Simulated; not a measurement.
# Ga2Co4, a composed functional: a self-consistent calculation at fixed positions

Program: an electronic-structure code (development build), plane waves with its own PAW datasets. The cell is a known structure type with other elements put in, then strained and with its atoms displaced. It was generated, and needn't be a real material.

## Input

Lengths are in Å, energies in eV and positions fractional. Keys for the starting density, mixing and convergence are left out.

```yaml
crystal:
  lattice:
    - [-0.036774, 3.320825, 3.347336]
    - [3.440756, -0.038887, 3.349449]
    - [3.425697, 3.307879, -0.023828]
  atoms:
    - { symbol: Ga, position: [0.994941, 0.029131, 0.984471] }
    - { symbol: Ga, position: [0.264762, 0.21816, 0.270868] }
    - { symbol: Co, position: [0.636282, 0.615494, 0.619265] }
    - { symbol: Co, position: [0.142407, 0.610855, 0.627108] }
    - { symbol: Co, position: [0.633651, 0.657601, 0.106473] }
    - { symbol: Co, position: [0.633844, 0.122489, 0.619312] }
kpoints:
  mp_grid: { grid: [5, 5, 5], shift: [0.5, 0.0, 0.0] }
magnetization:
  spin_polarized: false
scf:
  occupations: { method: fermi_dirac }
  lower_state_search: "off"
hamiltonian:
  pseudopotentials: { kind: paw }
  xc: { exchange: r2scan, correlation: pbe }
basis:
  ecutwfc: 500
```

## Result

- Free energy: -28100.3348 eV per cell, -4683.3891 eV per atom (its zero depends on the PAW datasets)
- Energy extrapolated to zero smearing: -28100.1525 eV per cell
- Valence electrons: 94
- k-points at the start of the run: 63
- Spin: not polarised

Electrons near each atom are the smooth valence density's integral over a sphere (radii in Å: Ga 1.40, Co 1.39). The spheres may overlap, only waves up to 11 Å⁻¹ are summed, and the values aren't ionic charges.

| Atom | Electrons |
|---|---|
| Ga 1 | 11.98 |
| Ga 2 | 11.98 |
| Co 3 | 16.94 |
| Co 4 | 16.92 |
| Co 5 | 16.95 |
| Co 6 | 16.96 |

Long-wave Fourier components of the smooth valence density, as its integral over the cell times exp(-iG·r), in electrons:

| h k l | d, Å | Re | Im |
|---|---|---|---|
| 0 1 0 | 3.926 | -6.89 | 8.51 |
| 1 0 0 | 3.921 | -9.97 | 10.8 |
| 0 0 1 | 3.902 | -10.6 | 11.4 |
| 1 1 1 | 3.866 | -11.4 | -8.10 |
| 0 1 1 | 3.451 | 2.80 | -1.47 |
| 1 1 0 | 3.360 | -2.83 | -2.04 |
| 1 0 1 | 3.333 | 0.24 | 3.26 |
| 1 -1 0 | 2.416 | 15.4 | 2.61 |
| 1 0 -1 | 2.415 | 16.0 | 0.55 |
| 1 2 1 | 2.400 | 14.8 | -4.70 |
| 1 1 2 | 2.380 | 15.6 | -1.42 |
| 0 1 -1 | 2.376 | 15.4 | 5.46 |
| 2 1 1 | 2.357 | 15.4 | -1.81 |
| 1 -1 -1 | 2.080 | 22.8 | 21.2 |

This state isn't known to be the ground state.
